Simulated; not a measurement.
# Au4Sr4Si4, a composed functional: a self-consistent calculation at fixed positions

Program: an electronic-structure code (development build), plane waves with its own PAW datasets. The cell is a known structure type with other elements put in, at an estimated volume. It was generated, and needn't be a real material.

## Input

Lengths are in Å, energies in eV and positions fractional. Keys for the starting density, mixing and convergence are left out.

```yaml
crystal:
  lattice:
    - [7.420938, 0.0, 0.0]
    - [0.0, 4.389006, 0.0]
    - [0.0, 0.0, 8.481152]
  atoms:
    - { symbol: Au, position: [0.14563, 0.25, 0.0638] }
    - { symbol: Au, position: [0.35437, 0.75, 0.5638] }
    - { symbol: Au, position: [0.64563, 0.25, 0.4362] }
    - { symbol: Au, position: [0.85437, 0.75, 0.9362] }
    - { symbol: Sr, position: [0.02422, 0.25, 0.67823] }
    - { symbol: Sr, position: [0.47578, 0.75, 0.17823] }
    - { symbol: Sr, position: [0.52422, 0.25, 0.82177] }
    - { symbol: Sr, position: [0.97578, 0.75, 0.32177] }
    - { symbol: Si, position: [0.26297, 0.25, 0.37804] }
    - { symbol: Si, position: [0.23703, 0.75, 0.87804] }
    - { symbol: Si, position: [0.76297, 0.25, 0.12196] }
    - { symbol: Si, position: [0.73703, 0.75, 0.62196] }
kpoints:
  mp_grid: { grid: [3, 4, 2], shift: [0.0, 0.0, 0.0] }
magnetization:
  spin_polarized: false
scf:
  occupations: { method: fermi_dirac, width: 0.0221 }
  lower_state_search: "off"
hamiltonian:
  pseudopotentials: { kind: paw }
  xc: { exchange: { rpw86: 0.84, rpbe: 0.16 }, correlation: pbe }
basis:
  ecutwfc: 420
```

## Result

- Free energy: -69771.2597 eV per cell, -5814.2716 eV per atom (its zero depends on the PAW datasets)
- Energy extrapolated to zero smearing: -69771.2519 eV per cell
- Valence electrons: 132
- k-points at the start of the run: 12
- Spin: not polarised

Electrons near each atom are the smooth valence density's integral over a sphere (radii in Å: Au 1.40, Sr 1.40, Si 1.40). The spheres may overlap, only waves up to 11 Å⁻¹ are summed, and the values aren't ionic charges.

| Atom | Electrons |
|---|---|
| Au 1 | 17.78 |
| Au 2 | 17.78 |
| Au 3 | 17.78 |
| Au 4 | 17.78 |
| Sr 5 | 8.12 |
| Sr 6 | 8.12 |
| Sr 7 | 8.12 |
| Sr 8 | 8.12 |
| Si 9 | 3.16 |
| Si 10 | 3.16 |
| Si 11 | 3.16 |
| Si 12 | 3.16 |

Long-wave Fourier components of the smooth valence density, as its integral over the cell times exp(-iG·r), in electrons:

| h k l | d, Å | Re | Im |
|---|---|---|---|
| 1 0 1 | 5.585 | 24.3 | 0.00 |
| 1 0 -1 | 5.585 | 24.3 | 0.00 |
| 0 0 2 | 4.241 | 25.4 | 0.00 |
| 0 1 1 | 3.898 | -5.76 | 0.00 |
| 0 1 -1 | 3.898 | 5.76 | 0.00 |
| 2 0 0 | 3.711 | 0.93 | 0.00 |
| 1 0 2 | 3.682 | -26.9 | 0.00 |
| 1 0 -2 | 3.682 | 26.9 | 0.00 |
| 1 1 1 | 3.451 | -32.4 | 0.00 |
| 1 1 -1 | 3.451 | -32.4 | 0.00 |
| 1 -1 1 | 3.451 | 32.4 | 0.00 |
| 1 -1 -1 | 3.451 | 32.4 | 0.00 |
| 2 0 1 | 3.399 | -13.2 | 0.00 |
| 2 0 -1 | 3.399 | 13.2 | 0.00 |

This state isn't known to be the ground state.
